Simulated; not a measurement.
# C3H3, PBE: a self-consistent calculation at fixed positions

Program: an electronic-structure code (development build), plane waves with its own PAW datasets. The system is an isolated atom, molecule or cluster in a periodic box.

## Input

Lengths are in Å, energies in eV and positions fractional. Keys for the starting density, mixing and convergence are left out.

```yaml
crystal:
  lattice:
    - [11.839989, 0.0, 0.0]
    - [0.0, 10.526873, 0.0]
    - [0.0, 0.0, 10.779539]
  atoms:
    - { symbol: C, position: [0.368203296, 0.47133977, 0.419590625], spin: 1.0 }
    - { symbol: C, position: [0.467389857, 0.491585209, 0.457710287] }
    - { symbol: C, position: [0.585209888, 0.522253981, 0.497714457] }
    - { symbol: H, position: [0.631796704, 0.565905908, 0.432660706] }
    - { symbol: H, position: [0.585281258, 0.571947701, 0.580409375] }
    - { symbol: H, position: [0.627092752, 0.428052299, 0.519750662] }
kpoints:
  mp_grid: { grid: [1, 1, 1], shift: [0.0, 0.0, 0.0] }
magnetization:
  spin_polarized: true
scf:
  occupations: { method: fermi_dirac }
hamiltonian:
  pseudopotentials: { kind: paw }
  xc: pbe
basis:
  ecutwfc: 420
```

## Result

- Free energy: -795.0624 eV per cell, -132.5104 eV per atom (its zero depends on the PAW datasets)
- Energy extrapolated to zero smearing: -795.0279 eV per cell
- Valence electrons: 15
- k-points at the start of the run: 1
- Spin: collinear
- Total spin moment of the cell: about 1.0 μB

Electrons near each atom are the smooth valence density's integral over a sphere (radii in Å: C 1.06, H 0.66). The spheres may overlap, only waves up to 11 Å⁻¹ are summed, and the values aren't ionic charges. The spin moments are the program's own, from other spheres that don't overlap.

| Atom | Electrons | Spin moment, μB |
|---|---|---|
| C 1 | 3.91 | 0.20 |
| C 2 | 4.36 | 0.08 |
| C 3 | 4.74 | 0.00 |
| H 4 | 0.98 | 0.00 |
| H 5 | 0.94 | 0.00 |
| H 6 | 0.81 | 0.01 |

Long-wave Fourier components of the smooth valence density, as its integral over the cell times exp(-iG·r), in electrons:

| h k l | d, Å | Re | Im |
|---|---|---|---|
| 1 0 0 | 11.840 | -11.8 | -0.01 |
| 0 0 1 | 10.780 | -13.5 | -2.82 |
| 0 1 0 | 10.527 | -14.0 | 0.03 |
| 1 0 1 | 7.971 | 9.14 | 1.72 |
| 1 0 -1 | 7.971 | 12.3 | -2.37 |
| 1 1 0 | 7.867 | 10.1 | -0.02 |
| 1 -1 0 | 7.867 | 12.0 | 0.20 |
| 0 1 1 | 7.531 | 12.2 | 2.61 |
| 0 1 -1 | 7.531 | 12.9 | -2.73 |
| 1 1 1 | 6.355 | -7.46 | -1.33 |
| 1 1 -1 | 6.355 | -10.9 | 2.03 |
| 1 -1 1 | 6.355 | -9.63 | -2.10 |
| 1 -1 -1 | 6.355 | -12.0 | 2.31 |
| 2 0 0 | 5.920 | 4.80 | -0.59 |

This state isn't known to be the ground state.
